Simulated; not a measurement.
# B3C2Ca2, a composed functional: a self-consistent calculation at fixed positions

Program: an electronic-structure code (development build), plane waves with its own PAW datasets. The cell is a known structure type with other elements put in, then strained and with its atoms displaced. It was generated, and needn't be a real material.

## Input

Lengths are in Å, energies in eV and positions fractional. Keys for the starting density, mixing and convergence are left out.

```yaml
crystal:
  lattice:
    - [3.320853, 0.028449, 0.004296]
    - [1.602923, -6.813235, -0.071013]
    - [-0.004581, -0.038598, -3.53146]
  atoms:
    - { symbol: B, position: [0.996018, 0.001754, 0.006149] }
    - { symbol: C, position: [0.089955, 0.785636, 2.0e-05] }
    - { symbol: C, position: [0.885597, 0.208931, 0.997607] }
    - { symbol: B, position: [0.202407, 0.56786, 0.013503] }
    - { symbol: B, position: [0.766533, 0.434687, 0.019551] }
    - { symbol: Ca, position: [0.393234, 0.263334, 0.493718] }
    - { symbol: Ca, position: [0.655784, 0.73349, 0.498578] }
kpoints:
  mp_grid: { grid: [6, 3, 5], shift: [0.0, 0.0, 0.0] }
magnetization:
  spin_polarized: false
scf:
  occupations: { method: fermi_dirac }
  lower_state_search: "off"
hamiltonian:
  pseudopotentials: { kind: paw }
  xc: { exchange: r2scan, correlation: pbesol }
basis:
  ecutwfc: 500
```

## Result

- Free energy: -4629.0598 eV per cell, -661.2943 eV per atom (its zero depends on the PAW datasets)
- Energy extrapolated to zero smearing: -4629.0350 eV per cell
- Valence electrons: 37
- k-points at the start of the run: 46
- Spin: not polarised

Electrons near each atom are the smooth valence density's integral over a sphere (radii in Å: B 1.15, C 1.06, Ca 1.40). The spheres may overlap, only waves up to 11 Å⁻¹ are summed, and the values aren't ionic charges.

| Atom | Electrons |
|---|---|
| B 1 | 3.68 |
| C 2 | 4.31 |
| C 3 | 4.32 |
| B 4 | 3.37 |
| B 5 | 3.27 |
| Ca 6 | 8.77 |
| Ca 7 | 8.78 |

Long-wave Fourier components of the smooth valence density, as its integral over the cell times exp(-iG·r), in electrons:

| h k l | d, Å | Re | Im |
|---|---|---|---|
| 0 1 0 | 6.825 | -2.12 | 0.02 |
| 0 0 1 | 3.531 | -1.88 | -0.71 |
| 0 2 0 | 3.413 | -13.5 | -0.52 |
| 1 0 0 | 3.239 | -1.67 | 1.70 |
| 1 1 0 | 3.214 | -1.66 | 1.61 |
| 0 1 1 | 3.164 | 0.99 | 0.32 |
| 0 1 -1 | 3.109 | 1.32 | -0.24 |
| 1 -1 0 | 2.704 | 6.27 | -1.54 |
| 1 2 0 | 2.661 | 6.12 | -1.41 |
| 0 2 1 | 2.481 | 8.23 | 0.00 |
| 0 2 -1 | 2.428 | 7.89 | -0.02 |
| 1 0 -1 | 2.396 | 10.2 | -0.77 |
| 1 1 1 | 2.380 | 10.0 | -0.44 |
| 1 0 1 | 2.378 | 9.99 | -0.55 |

This state isn't known to be the ground state.
